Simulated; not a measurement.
# Eu2Au4, LDA: a self-consistent calculation at fixed positions

Program: an electronic-structure code (development build), plane waves with its own PAW datasets. The cell is a known structure type with other elements put in, at an estimated volume. It was generated, and needn't be a real material.

## Input

Lengths are in Å, energies in eV and positions fractional. Keys for the starting density, mixing and convergence are left out.

```yaml
crystal:
  lattice:
    - [0.0, 4.000076, 4.000076]
    - [4.000076, 0.0, 4.000076]
    - [4.000076, 4.000076, 0.0]
  atoms:
    - { symbol: Eu, position: [0.0, 0.0, 0.0] }
    - { symbol: Eu, position: [0.25, 0.25, 0.25] }
    - { symbol: Au, position: [0.625, 0.625, 0.625] }
    - { symbol: Au, position: [0.125, 0.625, 0.625] }
    - { symbol: Au, position: [0.625, 0.625, 0.125] }
    - { symbol: Au, position: [0.625, 0.125, 0.625] }
kpoints:
  mp_grid: { grid: [4, 4, 4], shift: [0.0, 0.0, 0.0] }
magnetization:
  spin_polarized: false
scf:
  occupations: { method: fermi_dirac }
  lower_state_search: "off"
hamiltonian:
  pseudopotentials: { kind: paw }
  xc: lda
basis:
  ecutwfc: 420
```

## Result

- Free energy: -68582.3872 eV per cell, -11430.3979 eV per atom (its zero depends on the PAW datasets)
- Energy extrapolated to zero smearing: -68581.5118 eV per cell
- Valence electrons: 110
- k-points at the start of the run: 8
- Spin: not polarised

Electrons near each atom are the smooth valence density's integral over a sphere (radii in Å: Eu 1.40, Au 1.40). The spheres may overlap, only waves up to 11 Å⁻¹ are summed, and the values aren't ionic charges.

| Atom | Electrons |
|---|---|
| Eu 1 | 14.76 |
| Eu 2 | 14.76 |
| Au 3 | 17.90 |
| Au 4 | 17.90 |
| Au 5 | 17.90 |
| Au 6 | 17.90 |

Long-wave Fourier components of the smooth valence density, as the integral over the cell of the density times exp(-iG·r), in electrons:

| h k l | d, Å | Re | Im |
|---|---|---|---|
| 0 0 1 | 4.619 | -8.81 | 8.81 |
| 0 1 0 | 4.619 | -8.81 | 8.81 |
| 1 0 0 | 4.619 | -8.81 | 8.81 |
| 1 1 1 | 4.619 | -8.81 | -8.81 |
| 0 1 -1 | 2.829 | 18.2 | 0.00 |
| 1 0 -1 | 2.829 | 18.2 | 0.00 |
| 1 1 2 | 2.829 | 18.2 | 0.00 |
| 1 2 1 | 2.829 | 18.2 | 0.00 |
| 1 -1 0 | 2.829 | 18.2 | 0.00 |
| 2 1 1 | 2.829 | 18.2 | 0.00 |
| 0 1 2 | 2.412 | 20.8 | 20.8 |
| 0 2 1 | 2.412 | 20.8 | 20.8 |
| 1 0 2 | 2.412 | 20.8 | 20.8 |
| 1 1 -1 | 2.412 | 20.8 | -20.8 |

This state isn't known to be the ground state. Spin polarisation was switched off, and a magnetic state may lie much lower.
